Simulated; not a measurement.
# Ta2Cu2Br6, r2SCAN: a self-consistent calculation at fixed positions

Program: an electronic-structure code (development build), plane waves with its own PAW datasets. The cell is a known structure type with other elements put in, at an estimated volume. It was generated, and needn't be a real material.

## Input

Lengths are in Å, energies in eV and positions fractional. Keys for the starting density, mixing and convergence are left out.

```yaml
crystal:
  lattice:
    - [6.845286, 0.0, 0.0]
    - [-3.422643, 5.928195, 0.0]
    - [0.0, 0.0, 5.802969]
  atoms:
    - { symbol: Ta, position: [0.0, 0.0, 0.0] }
    - { symbol: Ta, position: [0.0, 0.0, 0.5] }
    - { symbol: Cu, position: [0.3333, 0.6667, 0.75] }
    - { symbol: Cu, position: [0.6666, 0.3333, 0.25] }
    - { symbol: Br, position: [0.1666, 0.3332, 0.25] }
    - { symbol: Br, position: [0.8334, 0.1666, 0.75] }
    - { symbol: Br, position: [0.6668, 0.8334, 0.25] }
    - { symbol: Br, position: [0.8334, 0.6668, 0.75] }
    - { symbol: Br, position: [0.1666, 0.8334, 0.25] }
    - { symbol: Br, position: [0.3332, 0.1666, 0.75] }
kpoints:
  mp_grid: { grid: [3, 3, 3], shift: [0.0, 0.0, 0.5] }
magnetization:
  spin_polarized: false
scf:
  occupations: { method: cold, width: 0.1276 }
  lower_state_search: "off"
hamiltonian:
  pseudopotentials: { kind: paw }
  xc: r2scan
basis:
  ecutwfc: 500
```

## Result

- Free energy: -49906.0782 eV per cell, -4990.6078 eV per atom (its zero depends on the PAW datasets)
- Energy extrapolated to zero smearing: -49906.0661 eV per cell
- Valence electrons: 106
- k-points at the start of the run: 8
- Spin: not polarised

Electrons near each atom are the smooth valence density's integral over a sphere (radii in Å: Ta 1.40, Cu 1.40, Br 1.40). The spheres may overlap, only waves up to 11 Å⁻¹ are summed, and the values aren't ionic charges.

| Atom | Electrons |
|---|---|
| Ta 1 | 11.70 |
| Ta 2 | 11.70 |
| Cu 3 | 18.02 |
| Cu 4 | 18.02 |
| Br 5 | 6.31 |
| Br 6 | 6.31 |
| Br 7 | 6.31 |
| Br 8 | 6.31 |
| Br 9 | 6.31 |
| Br 10 | 6.31 |

Long-wave Fourier components of the smooth valence density, as its integral over the cell times exp(-iG·r), in electrons:

| h k l | d, Å | Re | Im |
|---|---|---|---|
| 0 1 0 | 5.928 | 9.16 | 0.00 |
| 1 0 0 | 5.928 | 9.15 | -0.01 |
| 1 -1 0 | 5.928 | 9.15 | -0.01 |
| 0 1 1 | 4.147 | -20.9 | 0.00 |
| 0 1 -1 | 4.147 | 20.9 | 0.00 |
| 1 0 1 | 4.147 | 20.9 | 0.01 |
| 1 0 -1 | 4.147 | -20.9 | -0.01 |
| 1 -1 1 | 4.147 | -20.9 | -0.01 |
| 1 -1 -1 | 4.147 | 20.9 | 0.01 |
| 1 1 0 | 3.423 | 39.0 | 0.01 |
| 1 -2 0 | 3.423 | 39.0 | 0.01 |
| 2 -1 0 | 3.423 | 39.0 | 0.02 |
| 0 2 0 | 2.964 | -9.69 | 0.00 |
| 2 0 0 | 2.964 | -9.67 | -0.01 |

This state isn't known to be the ground state.
